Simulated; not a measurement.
# S8B4Ba2, PBEsol: a self-consistent calculation at fixed positions

Program: an electronic-structure code (development build), plane waves with its own PAW datasets. The cell matches entry 1510637 of the Crystallography Open Database, at 1.049 times its volume per atom.

## Input

Lengths are in Å, energies in eV and positions fractional. Keys for the starting density, mixing and convergence are left out.

```yaml
crystal:
  lattice:
    - [6.752415, 0.0, 0.0]
    - [3.376208, -7.97484, 0.0]
    - [2.191718, 0.0, -5.721261]
  atoms:
    - { symbol: S, position: [0.27856, 0.02848, 0.75774] }
    - { symbol: S, position: [0.30704, 0.97152, 0.25774] }
    - { symbol: B, position: [0.8687, 0.7326, 0.6278] }
    - { symbol: B, position: [0.6013, 0.2674, 0.1278] }
    - { symbol: B, position: [0.4515, 0.0402, 0.9419] }
    - { symbol: B, position: [0.4917, 0.9598, 0.4419] }
    - { symbol: S, position: [0.42618, 0.27344, 0.9512] }
    - { symbol: S, position: [0.69962, 0.72656, 0.4512] }
    - { symbol: Ba, position: [0.89504, 0.3074, 0.53438] }
    - { symbol: Ba, position: [0.20244, 0.6926, 0.03438] }
    - { symbol: S, position: [0.6853, 0.09604, 0.3305] }
    - { symbol: S, position: [0.78134, 0.90396, 0.8305] }
    - { symbol: S, position: [0.14694, 0.5682, 0.5744] }
    - { symbol: S, position: [0.71514, 0.4318, 0.0744] }
kpoints:
  mp_grid: { grid: [3, 3, 3], shift: [0.0, 0.0, 0.0] }
magnetization:
  spin_polarized: false
scf:
  occupations: { method: fermi_dirac, width: 0.0117 }
  lower_state_search: "off"
hamiltonian:
  pseudopotentials: { kind: paw }
  xc: pbesol
basis:
  ecutwfc: 420
```

## Result

- Free energy: -19429.0995 eV per cell, -1387.7928 eV per atom (its zero depends on the PAW datasets)
- Energy extrapolated to zero smearing: -19429.0995 eV per cell
- Valence electrons: 80
- k-points at the start of the run: 10
- Spin: not polarised

Electrons near each atom are the smooth valence density's integral over a sphere (radii in Å: S 1.32, B 1.15, Ba 1.40). The spheres may overlap, only waves up to 11 Å⁻¹ are summed, and the values aren't ionic charges.

| Atom | Electrons |
|---|---|
| S 1 | 5.53 |
| S 2 | 5.53 |
| B 3 | 3.24 |
| B 4 | 3.24 |
| B 5 | 3.08 |
| B 6 | 3.08 |
| S 7 | 5.56 |
| S 8 | 5.56 |
| Ba 9 | 7.31 |
| Ba 10 | 7.31 |
| S 11 | 5.54 |
| S 12 | 5.54 |
| S 13 | 5.44 |
| S 14 | 5.44 |

Long-wave Fourier components of the smooth valence density, as its integral over the cell times exp(-iG·r), in electrons:

| h k l | d, Å | Re | Im |
|---|---|---|---|
| 0 1 0 | 7.975 | 6.65 | 0.00 |
| 1 0 0 | 5.864 | -4.61 | 3.09 |
| 1 1 0 | 5.864 | -4.61 | 3.09 |
| 1 0 1 | 5.013 | -6.38 | -2.00 |
| 1 1 1 | 5.013 | 6.38 | 2.00 |
| 0 1 1 | 4.649 | -1.94 | -1.87 |
| 0 1 -1 | 4.649 | 1.94 | -1.87 |
| 1 2 0 | 4.065 | -13.5 | -7.46 |
| 1 -1 0 | 4.065 | -13.5 | -7.46 |
| 0 2 0 | 3.987 | -0.61 | 0.00 |
| 1 2 1 | 3.746 | -0.29 | 4.43 |
| 1 -1 1 | 3.746 | 0.29 | -4.43 |
| 1 1 -1 | 3.547 | 9.67 | 11.5 |
| 1 0 -1 | 3.547 | -9.67 | -11.5 |

This state isn't known to be the ground state.
